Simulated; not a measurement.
# V4Zr2, HSE06: a self-consistent calculation at fixed positions

Program: an electronic-structure code (development build), plane waves with its own PAW datasets. The cell matches entry 1527368 of the Crystallography Open Database, at 1.025 times its volume per atom.

## Input

Lengths are in Å, energies in eV and positions fractional. Keys for the starting density, mixing and convergence are left out.

```yaml
crystal:
  lattice:
    - [0.0, 3.755701, 3.755701]
    - [3.755701, 0.0, 3.755701]
    - [3.755701, 3.755701, 0.0]
  atoms:
    - { symbol: V, position: [0.625, 0.625, 0.625], spin: 2.0 }
    - { symbol: V, position: [0.125, 0.625, 0.625], spin: -2.0 }
    - { symbol: V, position: [0.625, 0.625, 0.125], spin: 2.0 }
    - { symbol: V, position: [0.625, 0.125, 0.625], spin: -2.0 }
    - { symbol: Zr, position: [0.0, 0.0, 0.0] }
    - { symbol: Zr, position: [0.25, 0.25, 0.25] }
kpoints:
  mp_grid: { grid: [4, 4, 4], shift: [0, 0, 0] }
magnetization:
  spin_polarized: true
scf:
  occupations: { method: cold, width: 0.0115 }
hamiltonian:
  pseudopotentials: { kind: paw }
  xc: hse06
basis:
  ecutwfc: 420
```

## Result

- Free energy: -20015.9185 eV per cell, -3335.9864 eV per atom (its zero depends on the PAW datasets)
- Energy extrapolated to zero smearing: -20015.9185 eV per cell
- Valence electrons: 76
- k-points at the start of the run: 18
- Spin: collinear
- Total spin moment of the cell: about 0.6 μB

Electrons near each atom are the smooth valence density's integral over a sphere (radii in Å: V 1.40, Zr 1.40). The spheres may overlap, only waves up to 11 Å⁻¹ are summed, and the values aren't ionic charges. The spin moments are the program's own, from other spheres that don't overlap.

| Atom | Electrons | Spin moment, μB |
|---|---|---|
| V 1 | 12.26 | 2.03 |
| V 2 | 12.27 | -1.89 |
| V 3 | 12.26 | 2.03 |
| V 4 | 12.27 | -1.89 |
| Zr 5 | 9.95 | 0.05 |
| Zr 6 | 9.95 | 0.05 |

Long-wave Fourier components of the smooth valence density, as its integral over the cell times exp(-iG·r), in electrons:

| h k l | d, Å | Re | Im |
|---|---|---|---|
| 0 0 1 | 4.337 | -6.33 | 6.33 |
| 0 1 0 | 4.337 | -6.30 | 6.30 |
| 1 0 0 | 4.337 | -6.30 | 6.30 |
| 1 1 1 | 4.337 | -6.33 | -6.33 |
| 0 1 -1 | 2.656 | 10.1 | 0.00 |
| 1 0 -1 | 2.656 | 10.1 | 0.00 |
| 1 1 2 | 2.656 | 9.93 | 0.00 |
| 1 2 1 | 2.656 | 10.1 | 0.00 |
| 1 -1 0 | 2.656 | 9.96 | 0.00 |
| 2 1 1 | 2.656 | 10.1 | 0.00 |
| 0 1 2 | 2.265 | 13.1 | 13.1 |
| 0 2 1 | 2.265 | 13.1 | 13.1 |
| 1 0 2 | 2.265 | 13.1 | 13.1 |
| 1 1 -1 | 2.265 | 13.0 | -13.0 |

This state isn't known to be the ground state.
